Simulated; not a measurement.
# K2Au2S2, PBE: a self-consistent calculation at fixed positions

Program: an electronic-structure code (development build), plane waves with its own PAW datasets. The cell is disordered. It was generated, and needn't be a real material.

## Input

Lengths are in Å, energies in eV and positions fractional. Keys for the starting density, mixing and convergence are left out.

```yaml
crystal:
  lattice:
    - [5.587913, 0.416039, 0.319571]
    - [0.930718, 5.351471, -0.644533]
    - [-0.413674, 0.593794, 6.157945]
  atoms:
    - { symbol: K, position: [0.861419, 0.304301, 0.707023] }
    - { symbol: K, position: [0.338652, 0.448152, 0.135059] }
    - { symbol: Au, position: [0.572331, 0.881749, 0.895001] }
    - { symbol: Au, position: [0.775965, 0.733683, 0.320141] }
    - { symbol: S, position: [0.385552, 0.061827, 0.509653] }
    - { symbol: S, position: [0.156599, 0.732976, 0.705863] }
kpoints:
  mp_grid: { grid: [4, 4, 3], shift: [0.5, 0.5, 0.0] }
magnetization:
  spin_polarized: false
scf:
  occupations: { method: fermi_dirac }
  lower_state_search: "off"
hamiltonian:
  pseudopotentials: { kind: paw }
  xc: pbe
basis:
  ecutwfc: 420
```

## Result

- Free energy: -31178.6906 eV per cell, -5196.4484 eV per atom (its zero depends on the PAW datasets)
- Energy extrapolated to zero smearing: -31178.6343 eV per cell
- Valence electrons: 68
- k-points at the start of the run: 24
- Spin: not polarised

Electrons near each atom are the smooth valence density's integral over a sphere (radii in Å: K 1.40, Au 1.40, S 1.32). The spheres may overlap, only waves up to 11 Å⁻¹ are summed, and the values aren't ionic charges.

| Atom | Electrons |
|---|---|
| K 1 | 7.84 |
| K 2 | 7.84 |
| Au 3 | 17.65 |
| Au 4 | 17.64 |
| S 5 | 5.04 |
| S 6 | 5.00 |

Long-wave Fourier components of the smooth valence density, as the integral over the cell of the density times exp(-iG·r), in electrons:

| h k l | d, Å | Re | Im |
|---|---|---|---|
| 0 0 1 | 6.197 | 2.72 | 1.81 |
| 1 0 0 | 5.455 | -12.0 | 15.5 |
| 0 1 0 | 5.313 | 4.92 | 21.0 |
| 1 1 0 | 4.352 | -25.2 | -1.22 |
| 1 0 1 | 4.106 | -8.65 | -4.18 |
| 0 1 -1 | 4.105 | -5.43 | -7.75 |
| 1 0 -1 | 4.083 | -15.9 | -0.61 |
| 0 1 1 | 3.965 | 9.94 | 12.3 |
| 1 1 -1 | 3.603 | -11.9 | -6.28 |
| 1 1 1 | 3.522 | 7.98 | 10.5 |
| 1 -1 0 | 3.425 | 2.84 | 9.95 |
| 0 0 2 | 3.098 | -9.43 | 11.4 |
| 1 -1 1 | 3.031 | -10.2 | -8.45 |
| 1 -1 -1 | 2.965 | 4.85 | 36.2 |

This state isn't known to be the ground state.
